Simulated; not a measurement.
# F12Sb2Ba, a composed functional: a self-consistent calculation at fixed positions

Program: an electronic-structure code (development build), plane waves with its own PAW datasets. The cell is disordered. It was generated, and needn't be a real material.

## Input

Lengths are in Å, energies in eV and positions fractional. Keys for the starting density, mixing and convergence are left out.

```yaml
crystal:
  lattice:
    - [6.587985, -0.451515, -0.504254]
    - [0.216146, 5.43129, 0.711793]
    - [0.698892, -0.853432, 5.295089]
  atoms:
    - { symbol: F, position: [0.473885, 0.954271, 0.94762] }
    - { symbol: Sb, position: [0.821022, 0.719563, 0.089419] }
    - { symbol: Sb, position: [0.374935, 0.431424, 0.915311] }
    - { symbol: F, position: [0.840304, 0.294844, 0.201148] }
    - { symbol: F, position: [0.467793, 0.639906, 0.535244] }
    - { symbol: F, position: [0.575783, 0.133982, 0.680337] }
    - { symbol: F, position: [0.798816, 0.95959, 0.723869] }
    - { symbol: F, position: [0.726282, 0.310655, 0.902618] }
    - { symbol: F, position: [0.472455, 0.723657, 0.215208] }
    - { symbol: F, position: [0.156438, 0.843567, 0.92363] }
    - { symbol: F, position: [0.64439, 0.373917, 0.443659] }
    - { symbol: F, position: [0.733818, 0.049901, 0.402504] }
    - { symbol: F, position: [0.12616, 0.562672, 0.234789] }
    - { symbol: Ba, position: [0.184834, 0.071278, 0.428791] }
    - { symbol: F, position: [0.987911, 0.409722, 0.807792] }
kpoints:
  mp_grid: { grid: [3, 4, 4], shift: [0.5, 0.5, 0.5] }
magnetization:
  spin_polarized: false
scf:
  occupations: { method: fermi_dirac }
  lower_state_search: "off"
hamiltonian:
  pseudopotentials: { kind: paw }
  xc: { exchange: { slater: 0.56, rpbe: 0.44 }, correlation: pbesol }
basis:
  ecutwfc: 420
```

## Result

- Free energy: -28146.7623 eV per cell, -1876.4508 eV per atom (its zero depends on the PAW datasets)
- Energy extrapolated to zero smearing: -28146.6089 eV per cell
- Valence electrons: 124
- k-points at the start of the run: 24
- Spin: not polarised

Electrons near each atom are the smooth valence density's integral over a sphere (radii in Å: F 0.96, Sb 1.40, Ba 1.40). The spheres may overlap, only waves up to 11 Å⁻¹ are summed, and the values aren't ionic charges.

| Atom | Electrons |
|---|---|
| F 1 | 6.54 |
| Sb 2 | 12.56 |
| Sb 3 | 12.59 |
| F 4 | 6.57 |
| F 5 | 6.56 |
| F 6 | 6.56 |
| F 7 | 6.59 |
| F 8 | 6.58 |
| F 9 | 6.62 |
| F 10 | 6.62 |
| F 11 | 6.52 |
| F 12 | 6.57 |
| F 13 | 6.65 |
| Ba 14 | 7.25 |
| F 15 | 6.60 |

Long-wave Fourier components of the smooth valence density, as the integral over the cell of the density times exp(-iG·r), in electrons:

| h k l | d, Å | Re | Im |
|---|---|---|---|
| 1 0 0 | 6.604 | -11.1 | 15.6 |
| 0 1 0 | 5.477 | -6.13 | -0.33 |
| 0 0 1 | 5.396 | 16.6 | 0.56 |
| 1 0 1 | 4.316 | 8.55 | -10.5 |
| 1 -1 0 | 4.294 | -10.8 | 6.97 |
| 1 1 0 | 4.142 | 9.44 | 8.46 |
| 1 0 -1 | 4.054 | 3.95 | 2.48 |
| 0 1 -1 | 3.886 | -21.2 | 2.94 |
| 0 1 1 | 3.803 | 1.92 | 15.9 |
| 1 -1 1 | 3.460 | -0.59 | -7.22 |
| 1 1 1 | 3.324 | -21.1 | 3.64 |
| 2 0 0 | 3.302 | -5.29 | 5.05 |
| 1 -1 -1 | 3.268 | -4.27 | -6.65 |
| 1 1 -1 | 3.249 | 0.65 | 2.39 |

This state isn't known to be the ground state.
